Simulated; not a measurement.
# In3Y3Ge2Ru, PBE: a self-consistent calculation at fixed positions

Program: an electronic-structure code (development build), plane waves with its own PAW datasets. The cell is a known structure type with other elements put in, then strained and with its atoms displaced. It was generated, and needn't be a real material.

## Input

Lengths are in Å, energies in eV and positions fractional. Keys for the starting density, mixing and convergence are left out.

```yaml
crystal:
  lattice:
    - [7.465751, -0.024557, -0.002718]
    - [-0.024557, 7.444652, 0.025477]
    - [-0.001626, 0.015241, 4.488847]
  atoms:
    - { symbol: In, position: [0.210727, 0.959637, 0.539583] }
    - { symbol: In, position: [0.78211, 0.784017, 0.436784] }
    - { symbol: In, position: [0.004367, 0.276472, 0.50185] }
    - { symbol: "Y", position: [0.555916, 0.014719, 0.998193] }
    - { symbol: "Y", position: [0.398489, 0.369256, 0.977485] }
    - { symbol: "Y", position: [0.996084, 0.596119, 0.007651] }
    - { symbol: Ge, position: [0.385618, 0.681509, 0.503865] }
    - { symbol: Ge, position: [0.673319, 0.331218, 0.503233] }
    - { symbol: Ru, position: [0.031576, 0.002954, 0.959317] }
kpoints:
  mp_grid: { grid: [3, 3, 4], shift: [0.5, 0.0, 0.5] }
magnetization:
  spin_polarized: true
scf:
  occupations: { method: cold, width: 0.0146 }
hamiltonian:
  pseudopotentials: { kind: paw }
  xc: pbe
basis:
  ecutwfc: 420
```

## Result

- Free energy: -42806.3327 eV per cell, -4756.2592 eV per atom (its zero depends on the PAW datasets)
- Energy extrapolated to zero smearing: -42806.3327 eV per cell
- Valence electrons: 116
- k-points at the start of the run: 18
- Spin: collinear, with every site's spin moment under 0.01 μB

Electrons near each atom are the smooth valence density's integral over a sphere (radii in Å: In 1.40, Y 1.40, Ge 1.40, Ru 1.40). The spheres may overlap, only waves up to 11 Å⁻¹ are summed, and the values aren't ionic charges.

| Atom | Electrons |
|---|---|
| In 1 | 11.81 |
| In 2 | 11.46 |
| In 3 | 11.55 |
| Y 4 | 8.78 |
| Y 5 | 8.85 |
| Y 6 | 8.80 |
| Ge 7 | 12.76 |
| Ge 8 | 12.80 |
| Ru 9 | 15.02 |

Long-wave Fourier components of the smooth valence density, as its integral over the cell times exp(-iG·r), in electrons:

| h k l | d, Å | Re | Im |
|---|---|---|---|
| 1 0 0 | 7.466 | 8.47 | -2.28 |
| 0 1 0 | 7.444 | 10.0 | 0.61 |
| 1 -1 0 | 5.289 | 5.80 | -5.20 |
| 1 1 0 | 5.254 | 16.5 | -7.48 |
| 0 0 1 | 4.489 | -17.3 | 3.26 |
| 0 1 1 | 3.856 | 13.1 | 0.20 |
| 1 0 -1 | 3.848 | -0.18 | -7.06 |
| 1 0 1 | 3.846 | 13.3 | -4.26 |
| 0 1 -1 | 3.833 | 5.29 | -7.53 |
| 2 0 0 | 3.733 | 11.9 | -1.54 |
| 0 2 0 | 3.722 | -2.02 | 10.8 |
| 1 -1 -1 | 3.431 | 5.25 | -6.77 |
| 1 1 1 | 3.420 | -11.2 | 33.6 |
| 1 -1 1 | 3.413 | 10.1 | -6.20 |

This state isn't known to be the ground state.
